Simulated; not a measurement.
# Rb2Ga14, a composed functional: a self-consistent calculation at fixed positions

Program: an electronic-structure code (development build), plane waves with its own PAW datasets. The cell matches entry 2106106 of the Crystallography Open Database, at 1.017 times its volume per atom.

## Input

Lengths are in Å, energies in eV and positions fractional. Keys for the starting density, mixing and convergence are left out.

```yaml
crystal:
  lattice:
    - [6.640093, 0.0, 0.0]
    - [-3.320046, 5.750489, 0.0]
    - [-3.320046, 1.916826, 9.576941]
  atoms:
    - { symbol: Rb, position: [0.1947, 0.8053, 0.5841] }
    - { symbol: Rb, position: [0.8053, 0.1947, 0.4159] }
    - { symbol: Ga, position: [0.1826, 0.8174, 0.9441] }
    - { symbol: Ga, position: [0.1826, 0.4211, 0.9441] }
    - { symbol: Ga, position: [0.5789, 0.8174, 0.9441] }
    - { symbol: Ga, position: [0.8174, 0.1826, 0.0559] }
    - { symbol: Ga, position: [0.4211, 0.1826, 0.0559] }
    - { symbol: Ga, position: [0.8174, 0.5789, 0.0559] }
    - { symbol: Ga, position: [0.456, 0.544, 0.368] }
    - { symbol: Ga, position: [0.544, 0.456, 0.632] }
    - { symbol: Ga, position: [0.2169, 0.7831, 0.2318] }
    - { symbol: Ga, position: [0.2169, 0.202, 0.2318] }
    - { symbol: Ga, position: [0.798, 0.7831, 0.2318] }
    - { symbol: Ga, position: [0.7831, 0.2169, 0.7682] }
    - { symbol: Ga, position: [0.202, 0.2169, 0.7682] }
    - { symbol: Ga, position: [0.7831, 0.798, 0.7682] }
kpoints:
  mp_grid: { grid: [3, 3, 2], shift: [0.5, 0.5, 0.0] }
magnetization:
  spin_polarized: false
scf:
  occupations: { method: methfessel_paxton, width: 0.1444 }
  lower_state_search: "off"
hamiltonian:
  pseudopotentials: { kind: paw }
  xc: { exchange: b88, correlation: lyp }
basis:
  ecutwfc: 420
```

## Result

- Free energy: -59660.5918 eV per cell, -3728.7870 eV per atom (its zero depends on the PAW datasets)
- Energy extrapolated to zero smearing: -59660.5913 eV per cell
- Valence electrons: 200
- k-points at the start of the run: 8
- Spin: not polarised

Electrons near each atom are the smooth valence density's integral over a sphere (radii in Å: Rb 1.40, Ga 1.40). The spheres may overlap, only waves up to 11 Å⁻¹ are summed, and the values aren't ionic charges.

| Atom | Electrons |
|---|---|
| Rb 1 | 7.52 |
| Rb 2 | 7.52 |
| Ga 3 | 12.24 |
| Ga 4 | 12.23 |
| Ga 5 | 12.23 |
| Ga 6 | 12.24 |
| Ga 7 | 12.23 |
| Ga 8 | 12.23 |
| Ga 9 | 12.06 |
| Ga 10 | 12.06 |
| Ga 11 | 12.06 |
| Ga 12 | 12.05 |
| Ga 13 | 12.05 |
| Ga 14 | 12.06 |
| Ga 15 | 12.05 |
| Ga 16 | 12.05 |

Long-wave Fourier components of the smooth valence density, as its integral over the cell times exp(-iG·r), in electrons:

| h k l | d, Å | Re | Im |
|---|---|---|---|
| 0 0 1 | 9.577 | 47.7 | 0.00 |
| 0 1 0 | 5.639 | -2.55 | 0.00 |
| 1 -1 -1 | 5.639 | -2.55 | 0.00 |
| 1 0 0 | 5.639 | -2.55 | 0.00 |
| 1 0 -1 | 5.339 | 21.9 | 0.00 |
| 1 -1 0 | 5.339 | 21.9 | 0.00 |
| 0 1 1 | 5.339 | 21.9 | 0.00 |
| 0 0 2 | 4.788 | -9.98 | 0.00 |
| 0 1 -1 | 4.489 | 0.95 | 0.00 |
| 1 0 1 | 4.489 | 0.95 | 0.00 |
| 1 -1 -2 | 4.489 | 0.96 | 0.00 |
| 1 -1 1 | 4.065 | -21.8 | 0.00 |
| 0 1 2 | 4.065 | -21.8 | 0.00 |
| 1 0 -2 | 4.065 | -21.8 | 0.00 |

This state isn't known to be the ground state.
